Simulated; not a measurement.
# AuCrS2, a composed functional: a self-consistent calculation at fixed positions

Program: an electronic-structure code (development build), plane waves with its own PAW datasets. The cell is strained, with displaced atoms. It was generated, and needn't be a real material.

## Input

Lengths are in Å, energies in eV and positions fractional. Keys for the starting density, mixing and convergence are left out.

```yaml
crystal:
  lattice:
    - [1.649053, 2.875072, -0.119397]
    - [-1.72702, 2.920086, -0.09849]
    - [-1.743985, 0.729916, 7.041752]
  atoms:
    - { symbol: Au, position: [0.825848, 0.337069, 0.483527], spin: 0.0 }
    - { symbol: Cr, position: [0.316785, 0.352094, 0.002634], spin: 3.0 }
    - { symbol: S, position: [0.91516, 0.129874, 0.804949], spin: 0.0 }
    - { symbol: S, position: [0.738789, 0.528931, 0.17566], spin: 0.0 }
kpoints:
  mp_grid: { grid: [6, 6, 3], shift: [0, 0, 0] }
magnetization:
  spin_polarized: true
scf:
  occupations: { method: gaussian, width: 0.0917 }
hamiltonian:
  pseudopotentials: { kind: paw }
  xc: { exchange: pbesol, correlation: pbesol, exx: { coeff: 0.372 } }
basis:
  ecutwfc: 420
```

## Result

- Free energy: -18215.6763 eV per cell, -4553.9191 eV per atom (its zero depends on the PAW datasets)
- Energy extrapolated to zero smearing: -18215.6763 eV per cell
- Valence electrons: 45
- k-points at the start of the run: 56
- Spin: collinear
- Total spin moment of the cell: about 3.0 μB

Electrons near each atom are the smooth valence density's integral over a sphere (radii in Å: Au 1.40, Cr 1.40, S 1.32). The spheres may overlap, only waves up to 11 Å⁻¹ are summed, and the values aren't ionic charges. The spin moments are the program's own, from other spheres that don't overlap.

| Atom | Electrons | Spin moment, μB |
|---|---|---|
| Au 1 | 18.06 | -0.01 |
| Cr 2 | 13.72 | 2.65 |
| S 3 | 5.63 | -0.05 |
| S 4 | 5.87 | -0.05 |

Long-wave Fourier components of the smooth valence density, as its integral over the cell times exp(-iG·r), in electrons:

| h k l | d, Å | Re | Im |
|---|---|---|---|
| 0 0 1 | 7.052 | -0.30 | -1.72 |
| 0 0 2 | 3.526 | 18.7 | 1.88 |
| 0 1 1 | 2.912 | 0.85 | 6.42 |
| 1 1 0 | 2.893 | 3.53 | -4.86 |
| 0 1 0 | 2.861 | -12.0 | -18.1 |
| 1 0 0 | 2.836 | 3.29 | 5.22 |
| 1 0 -1 | 2.814 | -9.92 | -18.0 |
| 1 1 1 | 2.737 | -11.4 | 17.2 |
| 1 1 -1 | 2.620 | -6.82 | 13.5 |
| 0 1 2 | 2.549 | -7.23 | -12.6 |
| 1 0 1 | 2.479 | -5.72 | -13.7 |
| 0 1 -1 | 2.450 | -0.72 | -1.81 |
| 1 0 -2 | 2.437 | 1.15 | -2.72 |
| 0 0 3 | 2.351 | -3.85 | -3.76 |

This state isn't known to be the ground state.
